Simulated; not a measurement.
# EuSn2Ag2, PBE: a self-consistent calculation at fixed positions

Program: an electronic-structure code (development build), plane waves with its own PAW datasets. The cell is a known structure type with other elements put in, then strained and with its atoms displaced. It was generated, and needn't be a real material.

## Input

Lengths are in Å, energies in eV and positions fractional. Keys for the starting density, mixing and convergence are left out.

```yaml
crystal:
  lattice:
    - [-0.067836, 4.451057, -0.020713]
    - [4.704878, -0.067836, 0.032976]
    - [2.277107, 2.217623, -5.994191]
  atoms:
    - { symbol: Eu, position: [0.006546, 0.025228, 0.997548] }
    - { symbol: Sn, position: [0.397019, 0.372584, 0.228005] }
    - { symbol: Sn, position: [0.616643, 0.622177, 0.757192] }
    - { symbol: Ag, position: [0.763381, 0.256133, 0.499784] }
    - { symbol: Ag, position: [0.251079, 0.747545, 0.512134] }
kpoints:
  mp_grid: { grid: [4, 4, 3], shift: [0.0, 0.5, 0.0] }
magnetization:
  spin_polarized: true
scf:
  occupations: { method: fermi_dirac, width: 0.0756 }
hamiltonian:
  pseudopotentials: { kind: paw }
  xc: pbe
basis:
  ecutwfc: 420
```

## Result

- Free energy: -35997.6574 eV per cell, -7199.5315 eV per atom (its zero depends on the PAW datasets)
- Energy extrapolated to zero smearing: -35997.6199 eV per cell
- Valence electrons: 83
- k-points at the start of the run: 24
- Spin: collinear
- Total spin moment of the cell: about 6.9 μB

Electrons near each atom are the smooth valence density's integral over a sphere (radii in Å: Eu 1.40, Sn 1.40, Ag 1.40). The spheres may overlap, only waves up to 11 Å⁻¹ are summed, and the values aren't ionic charges. The spin moments are the program's own, from other spheres that don't overlap.

| Atom | Electrons | Spin moment, μB |
|---|---|---|
| Eu 1 | 14.72 | 6.79 |
| Sn 2 | 12.33 | -0.01 |
| Sn 3 | 12.38 | -0.01 |
| Ag 4 | 18.10 | -0.01 |
| Ag 5 | 18.12 | -0.01 |

Long-wave Fourier components of the smooth valence density, as its integral over the cell times exp(-iG·r), in electrons:

| h k l | d, Å | Re | Im |
|---|---|---|---|
| 0 0 1 | 6.000 | -17.5 | 1.59 |
| 0 1 0 | 4.399 | -3.44 | -2.24 |
| 0 1 1 | 4.358 | -4.17 | -2.79 |
| 1 0 1 | 4.184 | -2.29 | -0.37 |
| 1 0 0 | 4.160 | -2.49 | 0.12 |
| 1 -1 0 | 3.281 | 0.91 | 1.10 |
| 1 1 1 | 3.186 | 0.87 | 0.97 |
| 0 1 -1 | 3.068 | 22.0 | -2.00 |
| 0 1 2 | 3.026 | 20.2 | -0.35 |
| 0 0 2 | 3.000 | 18.8 | -3.09 |
| 1 0 2 | 2.987 | 19.1 | 0.54 |
| 1 0 -1 | 2.962 | 16.6 | -1.34 |
| 1 -1 1 | 2.898 | 33.8 | -0.51 |
| 1 -1 -1 | 2.860 | 36.4 | 0.72 |

This state isn't known to be the ground state.
